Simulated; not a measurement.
# Ba2NiO6H, PBE +U: a self-consistent calculation at fixed positions

Program: an electronic-structure code (development build), plane waves with its own PAW datasets. The cell is a known structure type with other elements put in, at an estimated volume. It was generated, and needn't be a real material.

## Input

Lengths are in Å, energies in eV and positions fractional. Keys for the starting density, mixing and convergence are left out.

```yaml
crystal:
  lattice:
    - [0.0, 3.970857, 3.970857]
    - [3.970857, 0.0, 3.970857]
    - [3.970857, 3.970857, 0.0]
  symmetry: { detect: false, time_reversal: true }
  atoms:
    - { symbol: Ba, position: [0.25, 0.25, 0.25] }
    - { symbol: Ba, position: [0.75, 0.75, 0.75] }
    - { symbol: Ni, position: [0.0, 0.0, 0.0], spin: 2.0 }
    - { symbol: O, position: [0.7375, 0.2625, 0.2625] }
    - { symbol: O, position: [0.2625, 0.7375, 0.2625] }
    - { symbol: O, position: [0.2625, 0.7375, 0.7375] }
    - { symbol: O, position: [0.7375, 0.2625, 0.7375] }
    - { symbol: O, position: [0.2625, 0.2625, 0.7375] }
    - { symbol: O, position: [0.7375, 0.7375, 0.2625] }
    - { symbol: H, position: [0.5, 0.5, 0.5] }
kpoints:
  mp_grid: { grid: [4, 4, 4], shift: [0.0, 0.0, 0.0] }
magnetization:
  spin_polarized: true
scf:
  occupations: { method: fermi_dirac }
  lower_state_search: "off"
hamiltonian:
  pseudopotentials: { kind: paw }
  xc: pbe
  hubbard:
    projectors: all-electron-ortho-atomic
    sites: [{ l: d, u_eff: 3.72, site: 2 }]
    double_counting: amf
basis:
  ecutwfc: 420
```

## Result

- Free energy: -21153.8340 eV per cell, -2115.3834 eV per atom (its zero depends on the PAW datasets)
- Energy extrapolated to zero smearing: -21153.7396 eV per cell
- Valence electrons: 75
- k-points at the start of the run: 36
- Spin: collinear
- Total spin moment of the cell: about 3.0 μB

Electrons near each atom are the smooth valence density's integral over a sphere (radii in Å: Ba 1.40, Ni 1.38, O 0.95, H 0.66). The spheres may overlap, only waves up to 11 Å⁻¹ are summed, and the values aren't ionic charges. The spin moments are the program's own, from other spheres that don't overlap.

| Atom | Electrons | Spin moment, μB |
|---|---|---|
| Ba 1 | 7.42 | 0.01 |
| Ba 2 | 7.42 | 0.01 |
| Ni 3 | 17.51 | -0.94 |
| O 4 | 5.43 | 0.59 |
| O 5 | 5.43 | 0.59 |
| O 6 | 5.43 | 0.59 |
| O 7 | 5.43 | 0.59 |
| O 8 | 5.43 | 0.59 |
| O 9 | 5.43 | 0.59 |
| H 10 | 0.32 | -0.07 |

Eigenvalues of the Hubbard occupation matrices (spin up; spin down):

- Ni 3 3d: 0.31 0.31 1.00 1.00 1.00; 0.82 0.82 0.98 0.98 0.98

Long-wave Fourier components of the smooth valence density, as its integral over the cell times exp(-iG·r), in electrons:

| h k l | d, Å | Re | Im |
|---|---|---|---|
| 0 1 0 | 4.585 | 12.3 | 0.00 |
| 1 0 0 | 4.585 | 12.3 | 0.00 |
| 0 0 1 | 4.585 | 12.3 | 0.00 |
| 1 1 1 | 4.585 | 12.3 | 0.00 |
| 0 1 1 | 3.971 | 15.3 | 0.00 |
| 1 0 1 | 3.971 | 15.3 | 0.00 |
| 1 1 0 | 3.971 | 15.3 | 0.00 |
| 0 1 -1 | 2.808 | 11.1 | 0.00 |
| 1 0 -1 | 2.808 | 11.1 | 0.00 |
| 1 -1 0 | 2.808 | 11.1 | 0.00 |
| 1 1 2 | 2.808 | 11.1 | 0.00 |
| 1 2 1 | 2.808 | 11.1 | 0.00 |
| 2 1 1 | 2.808 | 11.1 | 0.00 |
| 0 2 1 | 2.394 | 12.1 | 0.00 |

This state isn't known to be the ground state.
